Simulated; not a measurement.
# P2ZrH2O6, r2SCAN: a self-consistent calculation at fixed positions

Program: an electronic-structure code (development build), plane waves with its own PAW datasets. The cell matches entry 1529538 of the Crystallography Open Database, at 0.989 times its volume per atom.

## Input

Lengths are in Å, energies in eV and positions fractional. Keys for the starting density, mixing and convergence are left out.

```yaml
crystal:
  lattice:
    - [5.3971, 0.0, 0.0]
    - [-2.69855, 4.67403, 0.0]
    - [0.0, 0.0, 5.557479]
  atoms:
    - { symbol: P, position: [0.3333, 0.6667, 0.298] }
    - { symbol: P, position: [0.6667, 0.3333, 0.702] }
    - { symbol: Zr, position: [0.0, 0.0, 0.0] }
    - { symbol: H, position: [0.3333, 0.6667, 0.554] }
    - { symbol: H, position: [0.6667, 0.3333, 0.446] }
    - { symbol: O, position: [0.18, 0.82, 0.214] }
    - { symbol: O, position: [0.18, 0.36, 0.214] }
    - { symbol: O, position: [0.64, 0.82, 0.214] }
    - { symbol: O, position: [0.82, 0.18, 0.786] }
    - { symbol: O, position: [0.82, 0.64, 0.786] }
    - { symbol: O, position: [0.36, 0.18, 0.786] }
kpoints:
  mp_grid: { grid: [4, 4, 3], shift: [0.0, 0.0, 0.5] }
magnetization:
  spin_polarized: false
scf:
  occupations: { method: methfessel_paxton, width: 0.0658 }
  lower_state_search: "off"
hamiltonian:
  pseudopotentials: { kind: paw }
  xc: r2scan
basis:
  ecutwfc: 500
```

## Result

- Free energy: -9166.4707 eV per cell, -833.3155 eV per atom (its zero depends on the PAW datasets)
- Energy extrapolated to zero smearing: -9166.4707 eV per cell
- Valence electrons: 60
- k-points at the start of the run: 17
- Spin: not polarised

Electrons near each atom are the smooth valence density's integral over a sphere (radii in Å: P 1.39, Zr 1.40, H 0.66, O 0.95). The spheres may overlap, only waves up to 11 Å⁻¹ are summed, and the values aren't ionic charges.

| Atom | Electrons |
|---|---|
| P 1 | 9.09 |
| P 2 | 9.09 |
| Zr 3 | 10.29 |
| H 4 | 0.76 |
| H 5 | 0.76 |
| O 6 | 6.00 |
| O 7 | 6.00 |
| O 8 | 6.00 |
| O 9 | 6.00 |
| O 10 | 6.00 |
| O 11 | 6.00 |

Long-wave Fourier components of the smooth valence density, as the integral over the cell of the density times exp(-iG·r), in electrons:

| h k l | d, Å | Re | Im |
|---|---|---|---|
| 0 0 1 | 5.558 | 12.9 | 0.00 |
| 0 1 0 | 4.674 | 6.89 | 0.00 |
| 1 0 0 | 4.674 | 6.89 | 0.00 |
| 1 -1 0 | 4.674 | 6.88 | 0.00 |
| 1 0 1 | 3.577 | -4.49 | 0.00 |
| 1 0 -1 | 3.577 | 21.8 | 0.00 |
| 0 1 1 | 3.577 | 21.8 | 0.00 |
| 0 1 -1 | 3.577 | -4.49 | 0.00 |
| 1 -1 1 | 3.577 | 21.8 | 0.00 |
| 1 -1 -1 | 3.577 | -4.49 | 0.00 |
| 0 0 2 | 2.779 | -18.8 | 0.00 |
| 1 1 0 | 2.699 | 0.76 | 0.00 |
| 2 -1 0 | 2.699 | 0.75 | 0.00 |
| 1 -2 0 | 2.699 | 0.75 | 0.00 |

This state isn't known to be the ground state.
